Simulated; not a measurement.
# Pb8Bi4P4, LDA: a self-consistent calculation at fixed positions

Program: an electronic-structure code (development build), plane waves with its own PAW datasets. The cell matches entry 1531358 of the Crystallography Open Database, at 0.989 times its volume per atom.

## Input

Lengths are in Å, energies in eV and positions fractional. Keys for the starting density, mixing and convergence are left out.

```yaml
crystal:
  lattice:
    - [9.06839431, 0.0, 0.0]
    - [0.0, 11.45481386, 0.0]
    - [0.0, 0.0, 5.91373698]
  atoms:
    - { symbol: Pb, position: [0.5525, 0.3519, 0.2283] }
    - { symbol: Pb, position: [0.9475, 0.1481, 0.7283] }
    - { symbol: Pb, position: [0.0525, 0.6481, 0.7717] }
    - { symbol: Pb, position: [0.4475, 0.8519, 0.2717] }
    - { symbol: Pb, position: [0.4475, 0.6481, 0.7717] }
    - { symbol: Pb, position: [0.0525, 0.8519, 0.2717] }
    - { symbol: Pb, position: [0.9475, 0.3519, 0.2283] }
    - { symbol: Pb, position: [0.5525, 0.1481, 0.7283] }
    - { symbol: Bi, position: [0.25, 0.1491, 0.2226] }
    - { symbol: Bi, position: [0.25, 0.3509, 0.7226] }
    - { symbol: Bi, position: [0.75, 0.8509, 0.7774] }
    - { symbol: Bi, position: [0.75, 0.6491, 0.2774] }
    - { symbol: P, position: [0.75, 0.4356, 0.745] }
    - { symbol: P, position: [0.75, 0.0644, 0.245] }
    - { symbol: P, position: [0.25, 0.5644, 0.255] }
    - { symbol: P, position: [0.25, 0.9356, 0.755] }
kpoints:
  mp_grid: { grid: [2, 2, 3], shift: [0.5, 0.0, 0.5] }
magnetization:
  spin_polarized: false
scf:
  occupations: { method: cold, width: 0.0811 }
  lower_state_search: "off"
hamiltonian:
  pseudopotentials: { kind: paw }
  xc: lda
basis:
  ecutwfc: 420
```

## Result

- Free energy: -144053.5317 eV per cell, -9003.3457 eV per atom (its zero depends on the PAW datasets)
- Energy extrapolated to zero smearing: -144053.5317 eV per cell
- Valence electrons: 192
- k-points at the start of the run: 4
- Spin: not polarised

Electrons near each atom are the smooth valence density's integral over a sphere (radii in Å: Pb 1.40, Bi 1.40, P 1.39). The spheres may overlap, only waves up to 11 Å⁻¹ are summed, and the values aren't ionic charges.

| Atom | Electrons |
|---|---|
| Pb 1 | 11.80 |
| Pb 2 | 11.80 |
| Pb 3 | 11.80 |
| Pb 4 | 11.80 |
| Pb 5 | 11.80 |
| Pb 6 | 11.80 |
| Pb 7 | 11.80 |
| Pb 8 | 11.80 |
| Bi 9 | 12.64 |
| Bi 10 | 12.64 |
| Bi 11 | 12.64 |
| Bi 12 | 12.64 |
| P 13 | 3.85 |
| P 14 | 3.85 |
| P 15 | 3.85 |
| P 16 | 3.85 |

Long-wave Fourier components of the smooth valence density, as its integral over the cell times exp(-iG·r), in electrons:

| h k l | d, Å | Re | Im |
|---|---|---|---|
| 1 1 0 | 7.110 | -10.3 | 0.00 |
| 1 -1 0 | 7.110 | 10.3 | 0.00 |
| 0 2 0 | 5.727 | -30.1 | 0.00 |
| 0 1 1 | 5.255 | -1.95 | 0.00 |
| 0 1 -1 | 5.255 | -1.95 | 0.00 |
| 1 1 1 | 4.547 | -29.4 | 0.00 |
| 1 1 -1 | 4.547 | 29.4 | 0.00 |
| 1 -1 1 | 4.547 | -29.4 | 0.00 |
| 1 -1 -1 | 4.547 | 29.4 | 0.00 |
| 2 0 0 | 4.534 | 7.84 | 0.00 |
| 0 2 1 | 4.114 | 26.0 | 0.00 |
| 0 2 -1 | 4.114 | -26.0 | 0.00 |
| 1 2 1 | 3.747 | -9.07 | 0.00 |
| 1 2 -1 | 3.747 | -9.07 | 0.00 |

This state isn't known to be the ground state.
